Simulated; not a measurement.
# Pb4Te4, PBEsol: a self-consistent calculation at fixed positions

Program: an electronic-structure code (development build), plane waves with its own PAW datasets. The cell is strained, with displaced atoms. It was generated, and needn't be a real material.

## Input

Lengths are in Å, energies in eV and positions fractional. Keys for the starting density, mixing and convergence are left out.

```yaml
crystal:
  lattice:
    - [-3.21043, 0.005158, 3.222919]
    - [3.232156, -6.400913, 3.234329]
    - [3.240744, 6.419817, 3.263548]
  atoms:
    - { symbol: Pb, position: [0.997859, 0.005386, 0.012285] }
    - { symbol: Pb, position: [0.989485, 0.509124, 0.504201] }
    - { symbol: Pb, position: [0.493124, 0.0008, 0.505025] }
    - { symbol: Pb, position: [0.486712, 0.4999, 0.000711] }
    - { symbol: Te, position: [0.014031, 0.255229, 0.751919] }
    - { symbol: Te, position: [0.976747, 0.751271, 0.249642] }
    - { symbol: Te, position: [0.502742, 0.248978, 0.255927] }
    - { symbol: Te, position: [0.487181, 0.747752, 0.748104] }
kpoints:
  mp_grid: { grid: [4, 3, 3], shift: [0.0, 0.5, 0.0] }
magnetization:
  spin_polarized: false
scf:
  occupations: { method: fermi_dirac }
  lower_state_search: "off"
hamiltonian:
  pseudopotentials: { kind: paw }
  xc: pbesol
basis:
  ecutwfc: 420
```

## Result

- Free energy: -74628.7014 eV per cell, -9328.5877 eV per atom (its zero depends on the PAW datasets)
- Energy extrapolated to zero smearing: -74628.7002 eV per cell
- Valence electrons: 120
- k-points at the start of the run: 19
- Spin: not polarised

Electrons near each atom are the smooth valence density's integral over a sphere (radii in Å: Pb 1.40, Te 1.40). The spheres may overlap, only waves up to 11 Å⁻¹ are summed, and the values aren't ionic charges.

| Atom | Electrons |
|---|---|
| Pb 1 | 11.89 |
| Pb 2 | 11.90 |
| Pb 3 | 11.89 |
| Pb 4 | 11.89 |
| Te 5 | 14.11 |
| Te 6 | 14.11 |
| Te 7 | 14.11 |
| Te 8 | 14.11 |

Long-wave Fourier components of the smooth valence density, as its integral over the cell times exp(-iG·r), in electrons:

| h k l | d, Å | Re | Im |
|---|---|---|---|
| 0 0 1 | 7.474 | -0.53 | -0.28 |
| 0 1 0 | 7.445 | -0.46 | 0.22 |
| 0 1 -1 | 6.410 | -0.02 | 0.85 |
| 0 1 1 | 4.586 | -0.09 | -2.15 |
| 1 0 0 | 4.549 | -0.12 | -0.55 |
| 1 0 1 | 3.894 | 4.52 | -1.47 |
| 1 1 0 | 3.885 | -1.77 | 0.18 |
| 0 1 -2 | 3.880 | -1.16 | 1.55 |
| 1 -1 0 | 3.879 | 1.39 | -0.28 |
| 1 0 -1 | 3.878 | -3.04 | -0.25 |
| 0 2 -1 | 3.868 | 0.82 | 0.75 |
| 0 0 2 | 3.737 | -8.48 | -1.73 |
| 0 2 0 | 3.722 | -8.41 | -1.27 |
| 1 -1 1 | 3.714 | -8.20 | 0.28 |

This state isn't known to be the ground state.
